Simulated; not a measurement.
# K2Mn2Sb2, a composed functional: a self-consistent calculation at fixed positions

Program: an electronic-structure code (development build), plane waves with its own PAW datasets. The cell is a known structure type with other elements put in, at an estimated volume. It was generated, and needn't be a real material.

## Input

Lengths are in Å, energies in eV and positions fractional. Keys for the starting density, mixing and convergence are left out.

```yaml
crystal:
  lattice:
    - [2.083979, 3.609557, 0.0]
    - [-2.083979, 3.609557, 0.0]
    - [0.0, 0.0, 12.591065]
  atoms:
    - { symbol: K, position: [0.3333, 0.3334, 0.7018] }
    - { symbol: K, position: [0.6666, 0.6667, 0.2018] }
    - { symbol: Mn, position: [0.0, 0.0, 0.0], spin: 4.5 }
    - { symbol: Mn, position: [0.0, 0.0, 0.5], spin: 4.5 }
    - { symbol: Sb, position: [0.3333, 0.3334, 0.3923] }
    - { symbol: Sb, position: [0.6666, 0.6667, 0.8923] }
kpoints:
  mp_grid: { grid: [3, 3, 1], shift: [0, 0, 0] }
magnetization:
  spin_polarized: true
scf:
  occupations: { method: fermi_dirac }
  lower_state_search: full
hamiltonian:
  pseudopotentials: { kind: paw }
  xc:
    exchange: pbe
    correlation: pbe
    exx: { coeff: 0.106, omega: 0.193 }
basis:
  ecutwfc: 420
```

## Result

The hybrid ran on the mesh above. Its free energy and density were then corrected to a 5×5×2 mesh, by adding the change that a PBE run showed between the two meshes.

- Free energy: -23844.2802 eV per cell, -3974.0467 eV per atom (its zero depends on the PAW datasets)
- Valence electrons: 78
- Spin: collinear
- Total spin moment of the cell: about -0.9 μB

Electrons near each atom are the smooth valence density's integral over a sphere (radii in Å: K 1.40, Mn 1.40, Sb 1.40). The spheres may overlap, only waves up to 11 Å⁻¹ are summed, and the values aren't ionic charges. The spin moments are the program's own, from other spheres that don't overlap.

| Atom | Electrons | Spin moment, μB |
|---|---|---|
| K 1 | 7.86 | -0.06 |
| K 2 | 7.86 | -0.03 |
| Mn 3 | 13.89 | 4.12 |
| Mn 4 | 13.88 | -4.31 |
| Sb 5 | 13.19 | 0.15 |
| Sb 6 | 13.19 | -0.19 |

Long-wave Fourier components of the smooth valence density, as its integral over the cell times exp(-iG·r), in electrons:

| h k l | d, Å | Re | Im |
|---|---|---|---|
| 0 0 2 | 6.295 | 20.3 | 17.2 |
| 0 0 3 | 4.197 | 0.03 | 0.02 |
| 0 1 0 | 3.610 | 6.57 | -0.03 |
| 1 0 0 | 3.610 | 6.57 | -0.04 |
| 1 1 0 | 3.610 | 6.58 | 0.03 |
| 0 1 1 | 3.470 | -1.43 | 16.4 |
| 0 1 -1 | 3.470 | 1.41 | 16.4 |
| 1 0 1 | 3.470 | -1.44 | 16.4 |
| 1 0 -1 | 3.470 | 1.40 | 16.4 |
| 1 1 1 | 3.470 | 1.40 | -16.4 |
| 1 1 -1 | 3.470 | -1.44 | -16.4 |
| 0 0 4 | 3.148 | 8.27 | 17.7 |
| 0 1 2 | 3.131 | 23.4 | -5.94 |
| 0 1 -2 | 3.131 | 23.4 | 5.93 |

This state isn't known to be the ground state.
